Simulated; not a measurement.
# C2Rh4B4Ce, a composed functional: a self-consistent calculation at fixed positions

Program: an electronic-structure code (development build), plane waves with its own PAW datasets. The cell is a crystal's, with a point defect. It was generated, and needn't be a real material.

## Input

Lengths are in Å, energies in eV and positions fractional. Keys for the starting density, mixing and convergence are left out.

```yaml
crystal:
  lattice:
    - [-1.952096, 2.030207, 5.223305]
    - [3.901693, -0.069037, 0.025129]
    - [-0.138075, 7.648151, 0.126364]
  atoms:
    - { symbol: C, position: [0.000382, 0.00333, 0.993135] }
    - { symbol: C, position: [0.989396, 0.984683, 0.50248] }
    - { symbol: Rh, position: [0.503174, 0.259779, 0.626868] }
    - { symbol: Rh, position: [0.482107, 0.230369, 0.127606] }
    - { symbol: Rh, position: [0.494183, 0.74809, 0.877045] }
    - { symbol: Rh, position: [0.491772, 0.74884, 0.38802] }
    - { symbol: B, position: [0.287335, 0.126022, 0.920745] }
    - { symbol: B, position: [0.296844, 0.158379, 0.423328] }
    - { symbol: B, position: [0.7157, 0.854878, 0.567449] }
    - { symbol: B, position: [0.698687, 0.876639, 0.080499] }
    - { symbol: Ce, position: [0.014716, 0.524466, 0.249264] }
kpoints:
  mp_grid: { grid: [4, 5, 3], shift: [0.0, 0.0, 0.5] }
magnetization:
  spin_polarized: false
scf:
  occupations: { method: fermi_dirac }
  lower_state_search: "off"
hamiltonian:
  pseudopotentials: { kind: paw }
  xc: { exchange: b88, correlation: vwn5 }
basis:
  ecutwfc: 420
```

## Result

- Free energy: -33707.8387 eV per cell, -3064.3490 eV per atom (its zero depends on the PAW datasets)
- Energy extrapolated to zero smearing: -33707.6919 eV per cell
- Valence electrons: 100
- k-points at the start of the run: 31
- Spin: not polarised

Electrons near each atom are the smooth valence density's integral over a sphere (radii in Å: C 1.06, Rh 1.40, B 1.15, Ce 1.40). The spheres may overlap, only waves up to 11 Å⁻¹ are summed, and the values aren't ionic charges.

| Atom | Electrons |
|---|---|
| C 1 | 3.96 |
| C 2 | 4.05 |
| Rh 3 | 16.49 |
| Rh 4 | 16.59 |
| Rh 5 | 16.46 |
| Rh 6 | 16.56 |
| B 7 | 3.40 |
| B 8 | 3.23 |
| B 9 | 3.51 |
| B 10 | 3.18 |
| Ce 11 | 9.33 |

Long-wave Fourier components of the smooth valence density, as its integral over the cell times exp(-iG·r), in electrons:

| h k l | d, Å | Re | Im |
|---|---|---|---|
| 0 0 1 | 7.098 | -0.85 | -8.95 |
| 1 0 1 | 5.222 | -1.35 | -10.2 |
| 1 0 0 | 5.202 | -44.8 | -3.19 |
| 0 1 0 | 3.668 | 4.80 | 1.19 |
| 1 -1 0 | 3.635 | 3.11 | -0.32 |
| 1 0 2 | 3.625 | 2.37 | 1.01 |
| 1 0 -1 | 3.605 | 2.32 | 4.70 |
| 0 0 2 | 3.549 | 5.21 | 0.05 |
| 1 -1 1 | 3.477 | -1.61 | 6.06 |
| 0 1 1 | 3.393 | 2.03 | 3.16 |
| 0 1 -1 | 3.139 | 1.50 | -4.12 |
| 1 -1 -1 | 3.038 | -0.09 | -5.58 |
| 2 0 1 | 2.802 | 0.68 | -2.17 |
| 1 -1 2 | 2.780 | -26.8 | 2.14 |

This state isn't known to be the ground state.
